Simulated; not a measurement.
# Si2S2Hf2, r2SCAN with spin-orbit coupling: a self-consistent calculation at fixed positions

Program: an electronic-structure code (development build), plane waves with its own PAW datasets. The cell is strained, with displaced atoms. It was generated, and needn't be a real material.

## Input

Lengths are in Å, energies in eV and positions fractional. Keys for the starting density, mixing and convergence are left out.

```yaml
crystal:
  lattice:
    - [3.636259, 0.002061, -0.04607]
    - [0.002061, 3.416739, -0.05473]
    - [-0.104703, -0.124385, 8.119914]
  atoms:
    - { symbol: Si, position: [0.97758, 0.023564, 0.98793] }
    - { symbol: Si, position: [0.529504, 0.480182, 0.021625] }
    - { symbol: S, position: [0.036921, 0.493539, 0.601753] }
    - { symbol: S, position: [0.544436, 0.993594, 0.391599] }
    - { symbol: Hf, position: [0.963003, 0.489207, 0.2883] }
    - { symbol: Hf, position: [0.498911, 0.950961, 0.733735] }
kpoints:
  mp_grid: { grid: [5, 5, 3], shift: [0.5, 0.0, 0.5] }
magnetization:
  noncollinear: true
  spin_orbit: true
scf:
  occupations: { method: fermi_dirac }
hamiltonian:
  pseudopotentials: { kind: paw_fr }
  xc: r2scan
basis:
  ecutwfc: 500
```

## Result

- Free energy: -34510.0514 eV per cell, -5751.6752 eV per atom (its zero depends on the PAW datasets)
- Energy extrapolated to zero smearing: -34510.0396 eV per cell
- Valence electrons: 72
- k-points at the start of the run: 38
- Spin: spinor wavefunctions, with every site's spin moment under 0.01 μB

Electrons near each atom are the smooth valence density's integral over a sphere (radii in Å: Si 1.40, S 1.32, Hf 1.40). The spheres may overlap, only waves up to 11 Å⁻¹ are summed, and the values aren't ionic charges.

| Atom | Electrons |
|---|---|
| Si 1 | 3.66 |
| Si 2 | 3.67 |
| S 3 | 5.58 |
| S 4 | 5.62 |
| Hf 5 | 24.11 |
| Hf 6 | 23.98 |

Long-wave Fourier components of the smooth valence density, as the integral over the cell of the density times exp(-iG·r), in electrons:

| h k l | d, Å | Re | Im |
|---|---|---|---|
| 0 0 1 | 8.115 | -9.97 | 0.19 |
| 0 0 2 | 4.058 | -32.2 | 5.16 |
| 1 0 0 | 3.635 | -0.46 | 5.14 |
| 0 1 0 | 3.416 | -0.86 | 4.02 |
| 1 0 -1 | 3.350 | -7.88 | 31.5 |
| 1 0 1 | 3.287 | 2.80 | -32.3 |
| 0 1 -1 | 3.184 | 9.14 | -31.9 |
| 0 1 1 | 3.113 | -3.84 | 30.3 |
| 1 0 -2 | 2.743 | 5.03 | -9.66 |
| 0 0 3 | 2.705 | 18.5 | -3.23 |
| 1 0 2 | 2.674 | -0.78 | 3.77 |
| 0 1 -2 | 2.654 | -2.22 | 2.01 |
| 0 1 2 | 2.574 | 0.40 | -9.96 |
| 1 1 0 | 2.490 | -31.2 | -8.45 |

This state isn't known to be the ground state.
